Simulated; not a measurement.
# SnB2O6Mg, r2SCAN: a self-consistent calculation at fixed positions

Program: an electronic-structure code (development build), plane waves with its own PAW datasets. The cell is a slab in vacuum. It was generated, and needn't be a real material.

## Input

Lengths are in Å, energies in eV and positions fractional. Keys for the starting density, mixing and convergence are left out.

```yaml
crystal:
  lattice:
    - [5.765823, 0.0, 0.0]
    - [1.881258, -4.095367, 0.0]
    - [0.0, 0.0, 20.06879205]
  atoms:
    - { symbol: Sn, position: [0.456403, 0.378252, 0.42354318] }
    - { symbol: B, position: [0.622295, 0.314363, 0.57645682] }
    - { symbol: B, position: [0.087674, 0.09264, 0.46857185] }
    - { symbol: O, position: [0.690523, 0.661616, 0.42780039] }
    - { symbol: O, position: [0.536891, 0.655741, 0.57131755] }
    - { symbol: O, position: [0.552726, 0.232432, 0.51669254] }
    - { symbol: O, position: [0.20348, 0.112194, 0.42476987] }
    - { symbol: O, position: [0.149745, 0.783862, 0.47840776] }
    - { symbol: O, position: [0.099302, 0.213113, 0.5247086] }
    - { symbol: Mg, position: [0.876888, 0.673161, 0.52702041] }
kpoints:
  mp_grid: { grid: [4, 5, 1], shift: [0.0, 0.0, 0.0] }
magnetization:
  spin_polarized: false
scf:
  occupations: { method: fermi_dirac, width: 0.0381 }
  lower_state_search: "off"
hamiltonian:
  pseudopotentials: { kind: paw }
  xc: r2scan
efield:
  axis: 3
  dipole_correction: true
  amplitude: -0.1
basis:
  ecutwfc: 500
```

## Result

- Free energy: -11682.5422 eV per cell, -1168.2542 eV per atom (its zero depends on the PAW datasets)
- Energy extrapolated to zero smearing: -11682.5355 eV per cell
- Valence electrons: 66
- k-points at the start of the run: 11
- Spin: not polarised

Electrons near each atom are the smooth valence density's integral over a sphere (radii in Å: Sn 1.40, B 1.15, O 0.95, Mg 1.40). The spheres may overlap, only waves up to 11 Å⁻¹ are summed, and the values aren't ionic charges.

| Atom | Electrons |
|---|---|
| Sn 1 | 12.10 |
| B 2 | 4.04 |
| B 3 | 7.58 |
| O 4 | 5.45 |
| O 5 | 5.69 |
| O 6 | 5.91 |
| O 7 | 6.07 |
| O 8 | 5.94 |
| O 9 | 5.96 |
| Mg 10 | 9.28 |

Long-wave Fourier components of the smooth valence density, as its integral over the cell times exp(-iG·r), in electrons:

| h k l | d, Å | Re | Im |
|---|---|---|---|
| 0 0 1 | 20.069 | -61.2 | -5.91 |
| 0 0 2 | 10.034 | 48.4 | 9.75 |
| 0 0 3 | 6.690 | -31.0 | -10.2 |
| 1 0 0 | 5.239 | -7.55 | -1.64 |
| 1 0 1 | 5.069 | 1.61 | 3.81 |
| 1 0 -1 | 5.069 | 9.82 | -0.79 |
| 0 0 4 | 5.017 | 13.5 | 7.11 |
| 1 0 2 | 4.644 | 6.50 | -5.15 |
| 1 0 -2 | 4.644 | -8.18 | 2.85 |
| 1 1 0 | 4.183 | 0.19 | -1.94 |
| 1 0 3 | 4.125 | -14.6 | 5.35 |
| 1 0 -3 | 4.125 | 3.69 | -4.09 |
| 0 1 0 | 4.095 | -8.88 | -2.05 |
| 1 1 1 | 4.095 | 1.71 | 0.80 |

This state isn't known to be the ground state.
